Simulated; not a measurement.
# Mn2BiSi2, PBE: a self-consistent calculation at fixed positions

Program: an electronic-structure code (development build), plane waves with its own PAW datasets. The cell is a known structure type with other elements put in, at an estimated volume. It was generated, and needn't be a real material.

## Input

Lengths are in Å, energies in eV and positions fractional. Keys for the starting density, mixing and convergence are left out.

```yaml
crystal:
  lattice:
    - [3.490246, 0.0, 0.0]
    - [1.745123, -6.601266, 0.0]
    - [0.0, 0.0, -3.460583]
  atoms:
    - { symbol: Mn, position: [0.14491, 0.71018, 0.0] }
    - { symbol: Mn, position: [0.85509, 0.28982, 0.0] }
    - { symbol: Bi, position: [0.5, 0.0, 0.5] }
    - { symbol: Si, position: [0.2937, 0.4126, 0.5] }
    - { symbol: Si, position: [0.7063, 0.5874, 0.5] }
kpoints:
  mp_grid: { grid: [5, 3, 5], shift: [0.0, 0.5, 0.0] }
magnetization:
  spin_polarized: false
scf:
  occupations: { method: fermi_dirac }
  lower_state_search: "off"
hamiltonian:
  pseudopotentials: { kind: paw }
  xc: pbe
basis:
  ecutwfc: 420
```

## Result

- Free energy: -21462.3137 eV per cell, -4292.4627 eV per atom (its zero depends on the PAW datasets)
- Energy extrapolated to zero smearing: -21462.1660 eV per cell
- Valence electrons: 53
- k-points at the start of the run: 24
- Spin: not polarised

Electrons near each atom are the smooth valence density's integral over a sphere (radii in Å: Mn 1.40, Bi 1.40, Si 1.40). The spheres may overlap, only waves up to 11 Å⁻¹ are summed, and the values aren't ionic charges.

| Atom | Electrons |
|---|---|
| Mn 1 | 14.47 |
| Mn 2 | 14.47 |
| Bi 3 | 12.91 |
| Si 4 | 4.12 |
| Si 5 | 4.12 |

Long-wave Fourier components of the smooth valence density, as its integral over the cell times exp(-iG·r), in electrons:

| h k l | d, Å | Re | Im |
|---|---|---|---|
| 0 1 0 | 6.601 | 0.74 | 0.00 |
| 0 0 1 | 3.461 | 10.5 | 0.00 |
| 1 0 0 | 3.374 | 4.02 | 0.00 |
| 1 1 0 | 3.374 | 4.02 | 0.00 |
| 0 2 0 | 3.301 | -9.28 | 0.00 |
| 0 1 1 | 3.065 | -11.3 | 0.00 |
| 0 1 -1 | 3.065 | -11.3 | 0.00 |
| 1 2 0 | 2.735 | -23.9 | 0.00 |
| 1 -1 0 | 2.735 | -23.9 | 0.00 |
| 1 0 1 | 2.416 | 17.1 | 0.00 |
| 1 0 -1 | 2.416 | 17.1 | 0.00 |
| 1 1 1 | 2.416 | 17.1 | 0.00 |
| 1 1 -1 | 2.416 | 17.1 | 0.00 |
| 0 2 1 | 2.388 | -21.8 | 0.00 |

This state isn't known to be the ground state.
